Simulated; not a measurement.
# Cl6Tl2V2, r2SCAN: a self-consistent calculation at fixed positions

Program: an electronic-structure code (development build), plane waves with its own PAW datasets. The cell is a known structure type with other elements put in, then strained and with its atoms displaced. It was generated, and needn't be a real material.

## Input

Lengths are in Å, energies in eV and positions fractional. Keys for the starting density, mixing and convergence are left out.

```yaml
crystal:
  lattice:
    - [3.469962, 6.062231, 0.08578]
    - [-3.56572, 6.117517, 0.043324]
    - [0.035379, 0.062113, 5.826179]
  atoms:
    - { symbol: Cl, position: [0.167886, 0.13027, 0.255468] }
    - { symbol: Cl, position: [0.868724, 0.266954, 0.755565] }
    - { symbol: Cl, position: [0.682293, 0.145171, 0.244803] }
    - { symbol: Cl, position: [0.85958, 0.868699, 0.731266] }
    - { symbol: Cl, position: [0.141838, 0.684345, 0.25212] }
    - { symbol: Cl, position: [0.321602, 0.799277, 0.783543] }
    - { symbol: Tl, position: [0.326976, 0.306893, 0.774014] }
    - { symbol: Tl, position: [0.640817, 0.686162, 0.232766] }
    - { symbol: V, position: [0.997251, 0.042245, 0.991388] }
    - { symbol: V, position: [0.054466, 0.974026, 0.516251] }
kpoints:
  mp_grid: { grid: [3, 3, 3], shift: [0.5, 0.0, 0.5] }
magnetization:
  spin_polarized: false
scf:
  occupations: { method: cold, width: 0.0644 }
  lower_state_search: "off"
hamiltonian:
  pseudopotentials: { kind: paw }
  xc: r2scan
basis:
  ecutwfc: 500
```

## Result

- Free energy: -35261.4356 eV per cell, -3526.1436 eV per atom (its zero depends on the PAW datasets)
- Energy extrapolated to zero smearing: -35261.4362 eV per cell
- Valence electrons: 94
- k-points at the start of the run: 14
- Spin: not polarised

Electrons near each atom are the smooth valence density's integral over a sphere (radii in Å: Cl 1.28, Tl 1.40, V 1.40). The spheres may overlap, only waves up to 11 Å⁻¹ are summed, and the values aren't ionic charges.

| Atom | Electrons |
|---|---|
| Cl 1 | 6.42 |
| Cl 2 | 6.61 |
| Cl 3 | 6.24 |
| Cl 4 | 6.37 |
| Cl 5 | 6.27 |
| Cl 6 | 6.35 |
| Tl 7 | 11.08 |
| Tl 8 | 11.09 |
| V 9 | 12.89 |
| V 10 | 12.64 |

Long-wave Fourier components of the smooth valence density, as its integral over the cell times exp(-iG·r), in electrons:

| h k l | d, Å | Re | Im |
|---|---|---|---|
| 0 1 0 | 6.134 | 24.8 | -0.75 |
| 1 1 0 | 6.088 | 21.3 | -4.04 |
| 1 0 0 | 6.050 | 19.7 | -5.59 |
| 0 0 1 | 5.825 | 3.43 | 1.48 |
| 1 1 1 | 4.255 | -8.50 | 0.99 |
| 1 0 1 | 4.241 | 7.05 | 6.21 |
| 0 1 1 | 4.224 | 9.24 | -2.45 |
| 0 1 -1 | 4.224 | -11.5 | -6.27 |
| 1 1 -1 | 4.165 | 7.57 | -4.42 |
| 1 0 -1 | 4.152 | -10.0 | -1.76 |
| 1 2 0 | 3.540 | 25.5 | -1.33 |
| 1 -1 0 | 3.517 | 25.1 | 1.61 |
| 2 1 0 | 3.492 | 24.8 | -2.41 |
| 0 2 0 | 3.067 | -5.28 | -5.44 |

This state isn't known to be the ground state.
